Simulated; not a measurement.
# WOCl4, r2SCAN: a self-consistent calculation at fixed positions

Program: an electronic-structure code (development build), plane waves with its own PAW datasets. The cell is strained, with displaced atoms. It was generated, and needn't be a real material.

## Input

Lengths are in Å, energies in eV and positions fractional. Keys for the starting density, mixing and convergence are left out.

```yaml
crystal:
  lattice:
    - [0.014768, -0.0174, 3.97572]
    - [4.170099, -4.154354, 2.022]
    - [4.208609, 4.207632, -1.990653]
  atoms:
    - { symbol: W, position: [0.997184, 0.040722, 0.99927] }
    - { symbol: O, position: [0.518609, 0.043687, 0.010938] }
    - { symbol: Cl, position: [0.322687, 0.784548, 0.317729] }
    - { symbol: Cl, position: [0.169787, 0.662814, 0.840678] }
    - { symbol: Cl, position: [0.813434, 0.180746, 0.681531] }
    - { symbol: Cl, position: [0.077595, 0.301543, 0.238941] }
kpoints:
  mp_grid: { grid: [5, 3, 3], shift: [0.5, 0.5, 0.5] }
magnetization:
  spin_polarized: false
scf:
  occupations: { method: cold, width: 0.0193 }
  lower_state_search: "off"
hamiltonian:
  pseudopotentials: { kind: paw }
  xc: r2scan
basis:
  ecutwfc: 500
```

## Result

- Free energy: -15304.2052 eV per cell, -2550.7009 eV per atom (its zero depends on the PAW datasets)
- Energy extrapolated to zero smearing: -15304.2052 eV per cell
- Valence electrons: 48
- k-points at the start of the run: 23
- Spin: not polarised

Electrons near each atom are the smooth valence density's integral over a sphere (radii in Å: W 1.40, O 0.95, Cl 1.28). The spheres may overlap, only waves up to 11 Å⁻¹ are summed, and the values aren't ionic charges.

| Atom | Electrons |
|---|---|
| W 1 | 12.91 |
| O 2 | 5.71 |
| Cl 3 | 6.22 |
| Cl 4 | 6.20 |
| Cl 5 | 6.41 |
| Cl 6 | 6.35 |

Long-wave Fourier components of the smooth valence density, as the integral over the cell of the density times exp(-iG·r), in electrons:

| h k l | d, Å | Re | Im |
|---|---|---|---|
| 0 0 1 | 5.950 | 15.7 | -1.29 |
| 0 1 0 | 5.875 | 15.1 | -4.21 |
| 0 1 1 | 4.189 | 11.4 | -2.13 |
| 0 1 -1 | 4.172 | 11.1 | -2.05 |
| 1 1 0 | 3.602 | 10.4 | -1.90 |
| 1 1 -1 | 3.601 | 10.1 | -3.27 |
| 1 0 -1 | 3.581 | 10.9 | -3.08 |
| 1 0 0 | 3.577 | 9.17 | -4.97 |
| 0 0 2 | 2.975 | 1.94 | 2.10 |
| 0 2 0 | 2.937 | 0.23 | -7.92 |
| 1 1 1 | 2.737 | -5.11 | 6.34 |
| 1 1 -2 | 2.736 | 1.22 | 0.43 |
| 1 2 0 | 2.733 | 1.68 | 1.37 |
| 1 2 -1 | 2.730 | -7.92 | 1.84 |

This state isn't known to be the ground state.
